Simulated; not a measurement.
# LaAs, r2SCAN +U: a self-consistent calculation at fixed positions

Program: an electronic-structure code (development build), plane waves with its own PAW datasets. The cell is strained, with displaced atoms. It was generated, and needn't be a real material.

## Input

Lengths are in Å, energies in eV and positions fractional. Keys for the starting density, mixing and convergence are left out.

```yaml
crystal:
  lattice:
    - [-0.006654, 3.023598, 2.992283]
    - [2.940678, 0.021725, 2.963903]
    - [2.992801, 3.047341, -0.030397]
  atoms:
    - { symbol: La, position: [0.93696, 0.066636, 0.990873] }
    - { symbol: As, position: [0.482157, 0.532968, 0.466974] }
kpoints:
  mp_grid: { grid: [5, 5, 5], shift: [0.0, 0.0, 0.0] }
magnetization:
  spin_polarized: false
scf:
  occupations: { method: fermi_dirac, width: 0.0168 }
  lower_state_search: "off"
hamiltonian:
  pseudopotentials: { kind: paw }
  xc: r2scan
  hubbard:
    projectors: all-electron-ortho-atomic
    sites: [{ species: As, l: p, u_eff: 3.57 }]
basis:
  ecutwfc: 500
```

## Result

- Free energy: -11130.2734 eV per cell, -5565.1367 eV per atom (its zero depends on the PAW datasets)
- Energy extrapolated to zero smearing: -11130.2734 eV per cell
- Valence electrons: 26
- k-points at the start of the run: 63
- Spin: not polarised

Electrons near each atom are the smooth valence density's integral over a sphere (radii in Å: La 1.40, As 1.40). The spheres may overlap, only waves up to 11 Å⁻¹ are summed, and the values aren't ionic charges.

| Atom | Electrons |
|---|---|
| La 1 | 8.20 |
| As 2 | 14.42 |

Eigenvalues of the Hubbard occupation matrices (for one spin):

- As 2 4p: 0.67 0.67 0.68

Long-wave Fourier components of the smooth valence density, as its integral over the cell times exp(-iG·r), in electrons:

| h k l | d, Å | Re | Im |
|---|---|---|---|
| 0 0 1 | 3.500 | -5.97 | -2.03 |
| 1 0 0 | 3.464 | -6.52 | 0.68 |
| 1 1 1 | 3.453 | -6.13 | -1.08 |
| 0 1 0 | 3.419 | -6.39 | 0.28 |
| 1 0 1 | 3.024 | 13.4 | 4.99 |
| 1 1 0 | 2.993 | 14.1 | -1.07 |
| 0 1 1 | 2.969 | 13.8 | -1.34 |
| 1 1 2 | 2.135 | 8.96 | 2.55 |
| 1 0 -1 | 2.129 | 9.19 | -0.13 |
| 0 1 -1 | 2.128 | 8.49 | -3.86 |
| 2 1 1 | 2.127 | 8.97 | 2.43 |
| 1 -1 0 | 2.103 | 8.25 | 3.59 |
| 1 2 1 | 2.087 | 8.90 | -1.32 |
| 1 0 2 | 1.830 | -4.68 | -2.74 |

This state isn't known to be the ground state.
